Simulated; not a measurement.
# N2Ti2Br2, a composed functional: a self-consistent calculation at fixed positions

Program: an electronic-structure code (development build), plane waves with its own PAW datasets. The cell is a known structure type with other elements put in, then strained and with its atoms displaced. It was generated, and needn't be a real material.

## Input

Lengths are in Å, energies in eV and positions fractional. Keys for the starting density, mixing and convergence are left out.

```yaml
crystal:
  lattice:
    - [3.672909, -0.063591, 0.026444]
    - [-0.056718, 3.327868, 0.020498]
    - [0.060087, 0.052222, 8.255418]
  atoms:
    - { symbol: "N", position: [0.994751, 0.006466, 0.965074], spin: 0.0 }
    - { symbol: "N", position: [0.508393, 0.500681, 0.027749], spin: 0.0 }
    - { symbol: Ti, position: [0.993384, 0.500939, 0.077336], spin: 1.0 }
    - { symbol: Ti, position: [0.503209, 0.007534, 0.921451], spin: 1.0 }
    - { symbol: Br, position: [0.990904, 0.000734, 0.315903], spin: 0.0 }
    - { symbol: Br, position: [0.504055, 0.498029, 0.685391], spin: 0.0 }
kpoints:
  mp_grid: { grid: [3, 3, 1], shift: [0, 0, 0] }
magnetization:
  spin_polarized: true
scf:
  occupations: { method: methfessel_paxton, width: 0.0291 }
hamiltonian:
  pseudopotentials: { kind: paw }
  xc: { preset: r2scan0, exx: 0.337 }
basis:
  ecutwfc: 500
```

## Result

The hybrid ran on the mesh above. Its free energy and density were then corrected to a 5×5×2 mesh, by adding the change that an r2SCAN run showed between the two meshes.

- Free energy: -11367.0157 eV per cell, -1894.5026 eV per atom (its zero depends on the PAW datasets)
- Valence electrons: 48
- k-points at the start of the run: 5
- Spin: collinear, with every site's spin moment under 0.01 μB

Electrons near each atom are the smooth valence density's integral over a sphere (radii in Å: N 1.02, Ti 1.40, Br 1.40). The spheres may overlap, only waves up to 11 Å⁻¹ are summed, and the values aren't ionic charges.

| Atom | Electrons |
|---|---|
| N 1 | 5.35 |
| N 2 | 5.37 |
| Ti 3 | 12.23 |
| Ti 4 | 12.36 |
| Br 5 | 6.18 |
| Br 6 | 6.20 |

Long-wave Fourier components of the smooth valence density, as the integral over the cell of the density times exp(-iG·r), in electrons:

| h k l | d, Å | Re | Im |
|---|---|---|---|
| 0 0 1 | 8.254 | 23.7 | 0.32 |
| 0 0 2 | 4.127 | 11.5 | 0.48 |
| 1 0 0 | 3.671 | -0.02 | 1.18 |
| 1 0 1 | 3.373 | 0.15 | -11.5 |
| 1 0 -1 | 3.336 | -0.22 | 12.6 |
| 0 1 0 | 3.326 | -0.01 | -0.53 |
| 0 1 1 | 3.099 | 0.16 | 2.25 |
| 0 1 -1 | 3.071 | -0.32 | -3.04 |
| 1 0 2 | 2.763 | 0.07 | -4.81 |
| 0 0 3 | 2.751 | 11.4 | 0.34 |
| 1 0 -2 | 2.723 | -0.08 | 5.56 |
| 0 1 2 | 2.606 | 0.16 | 15.7 |
| 0 1 -2 | 2.574 | -0.50 | -15.9 |
| 1 -1 0 | 2.508 | -2.38 | -0.34 |

This state isn't known to be the ground state. A hybrid can settle in a wrong state on a partly filled d or f shell, so these values are doubtful.
